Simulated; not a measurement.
# Er2Al4Ge4, r2SCAN +U: a self-consistent calculation at fixed positions

Program: an electronic-structure code (development build), plane waves with its own PAW datasets. The cell is a known structure type with other elements put in, at an estimated volume. It was generated, and needn't be a real material.

## Input

Lengths are in Å, energies in eV and positions fractional. Keys for the starting density, mixing and convergence are left out.

```yaml
crystal:
  lattice:
    - [2.10418067, 3.64454698, 0.0]
    - [-2.10418067, 3.64454698, 0.0]
    - [0.0, 0.0, 13.34754648]
  atoms:
    - { symbol: Er, position: [0.0, 0.0, 0.0], spin: 3.0 }
    - { symbol: Er, position: [0.0, 0.0, 0.5], spin: 3.0 }
    - { symbol: Al, position: [0.3333, 0.3334, 0.3216] }
    - { symbol: Al, position: [0.3333, 0.3334, 0.8216] }
    - { symbol: Al, position: [0.6667, 0.6666, 0.1784] }
    - { symbol: Al, position: [0.6667, 0.6666, 0.6784] }
    - { symbol: Ge, position: [0.3333, 0.3334, 0.13085] }
    - { symbol: Ge, position: [0.3333, 0.3334, 0.63085] }
    - { symbol: Ge, position: [0.6667, 0.6666, 0.36915] }
    - { symbol: Ge, position: [0.6667, 0.6666, 0.86915] }
kpoints:
  mp_grid: { grid: [5, 5, 2], shift: [0.0, 0.0, 0.0] }
magnetization:
  spin_polarized: true
scf:
  occupations: { method: gaussian, width: 0.0137 }
hamiltonian:
  pseudopotentials: { kind: paw }
  xc: r2scan
  hubbard:
    projectors: all-electron-ortho-atomic
    sites: [{ species: Er, l: f, u_eff: 4.26 }]
basis:
  ecutwfc: 500
```

## Result

- Free energy: -43576.8472 eV per cell, -4357.6847 eV per atom (its zero depends on the PAW datasets)
- Energy extrapolated to zero smearing: -43576.8469 eV per cell
- Valence electrons: 112
- k-points at the start of the run: 26 (the crystal's symmetry wasn't imposed)
- Spin: collinear
- Total spin moment of the cell: about 6.2 μB

Electrons near each atom are the smooth valence density's integral over a sphere (radii in Å: Er 1.40, Al 1.40, Ge 1.40). The spheres may overlap, only waves up to 11 Å⁻¹ are summed, and the values aren't ionic charges. The spin moments are the program's own, from other spheres that don't overlap.

| Atom | Electrons | Spin moment, μB |
|---|---|---|
| Er 1 | 19.75 | 3.07 |
| Er 2 | 19.75 | 3.07 |
| Al 3 | 2.23 | -0.01 |
| Al 4 | 2.23 | -0.01 |
| Al 5 | 2.23 | -0.01 |
| Al 6 | 2.23 | -0.01 |
| Ge 7 | 13.34 | -0.01 |
| Ge 8 | 13.34 | -0.01 |
| Ge 9 | 13.34 | -0.01 |
| Ge 10 | 13.34 | -0.01 |

Long-wave Fourier components of the smooth valence density, as its integral over the cell times exp(-iG·r), in electrons:

| h k l | d, Å | Re | Im |
|---|---|---|---|
| 0 0 2 | 6.674 | 30.3 | 0.00 |
| 0 1 0 | 3.644 | 8.61 | 0.00 |
| 1 0 0 | 3.644 | 8.64 | 0.00 |
| 1 1 0 | 3.644 | 8.64 | 0.00 |
| 0 0 4 | 3.337 | -11.1 | 0.00 |
| 0 1 2 | 3.199 | -1.20 | 0.00 |
| 0 1 -2 | 3.199 | 65.3 | 0.00 |
| 1 0 2 | 3.199 | -1.21 | 0.00 |
| 1 0 -2 | 3.199 | 65.3 | 0.00 |
| 1 1 2 | 3.199 | 65.3 | 0.00 |
| 1 1 -2 | 3.199 | -1.21 | 0.00 |
| 0 1 4 | 2.461 | 45.7 | 0.00 |
| 0 1 -4 | 2.461 | 37.5 | 0.00 |
| 1 0 4 | 2.461 | 45.7 | 0.00 |

This state isn't known to be the ground state. An open f shell has many self-consistent states, and a run often ends in a higher one.
